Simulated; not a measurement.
# Tb2Mo2Cs2Se6, PBE: a self-consistent calculation at fixed positions

Program: an electronic-structure code (development build), plane waves with its own PAW datasets. The cell is a known structure type with other elements put in, then strained and with its atoms displaced. It was generated, and needn't be a real material.

## Input

Lengths are in Å, energies in eV and positions fractional. Keys for the starting density, mixing and convergence are left out.

```yaml
crystal:
  lattice:
    - [4.330746, 0.052489, 0.009055]
    - [2.071134, -7.744884, -0.019503]
    - [-0.023572, -0.034843, -10.927768]
  atoms:
    - { symbol: Tb, position: [0.977863, 0.995032, 0.011844] }
    - { symbol: Tb, position: [0.033379, 0.999472, 0.503075] }
    - { symbol: Mo, position: [0.422236, 0.118821, 0.745459] }
    - { symbol: Mo, position: [0.555699, 0.888139, 0.252225] }
    - { symbol: Cs, position: [0.794013, 0.521726, 0.788584] }
    - { symbol: Cs, position: [0.305259, 0.449584, 0.280417] }
    - { symbol: Se, position: [0.093598, 0.841764, 0.739051] }
    - { symbol: Se, position: [0.924168, 0.132642, 0.223023] }
    - { symbol: Se, position: [0.443968, 0.247464, 0.949346] }
    - { symbol: Se, position: [0.542604, 0.759799, 0.429129] }
    - { symbol: Se, position: [0.71359, 0.740228, 0.074955] }
    - { symbol: Se, position: [0.295736, 0.249029, 0.538001] }
kpoints:
  mp_grid: { grid: [4, 3, 2], shift: [0.5, 0.5, 0.5] }
magnetization:
  spin_polarized: false
scf:
  occupations: { method: fermi_dirac }
  lower_state_search: "off"
hamiltonian:
  pseudopotentials: { kind: paw }
  xc: pbe
basis:
  ecutwfc: 420
```

## Result

- Free energy: -73953.2364 eV per cell, -6162.7697 eV per atom (its zero depends on the PAW datasets)
- Energy extrapolated to zero smearing: -73952.3363 eV per cell
- Valence electrons: 180
- k-points at the start of the run: 12
- Spin: not polarised

Electrons near each atom are the smooth valence density's integral over a sphere (radii in Å: Tb 1.40, Mo 1.40, Cs 1.40, Se 1.40). The spheres may overlap, only waves up to 11 Å⁻¹ are summed, and the values aren't ionic charges.

| Atom | Electrons |
|---|---|
| Tb 1 | 16.99 |
| Tb 2 | 16.96 |
| Mo 3 | 12.35 |
| Mo 4 | 12.76 |
| Cs 5 | 6.71 |
| Cs 6 | 6.72 |
| Se 7 | 14.93 |
| Se 8 | 15.08 |
| Se 9 | 15.10 |
| Se 10 | 15.38 |
| Se 11 | 15.25 |
| Se 12 | 15.17 |

Long-wave Fourier components of the smooth valence density, as its integral over the cell times exp(-iG·r), in electrons:

| h k l | d, Å | Re | Im |
|---|---|---|---|
| 0 0 1 | 10.928 | 0.84 | -6.07 |
| 0 1 0 | 7.769 | 57.8 | 0.26 |
| 0 1 1 | 6.351 | 9.85 | -4.35 |
| 0 1 -1 | 6.314 | -12.2 | 1.79 |
| 0 0 2 | 5.464 | 11.2 | -3.32 |
| 0 1 2 | 4.482 | 7.80 | -16.4 |
| 0 1 -2 | 4.456 | 7.28 | 3.35 |
| 1 0 0 | 4.197 | 0.52 | -4.30 |
| 1 1 0 | 4.145 | -2.55 | -0.71 |
| 1 0 -1 | 3.926 | -20.5 | 19.9 |
| 1 0 1 | 3.911 | 26.3 | 27.8 |
| 0 2 0 | 3.885 | -18.7 | 0.76 |
| 1 1 -1 | 3.878 | 19.1 | 17.6 |
| 1 1 1 | 3.873 | -15.9 | 17.5 |

This state isn't known to be the ground state.
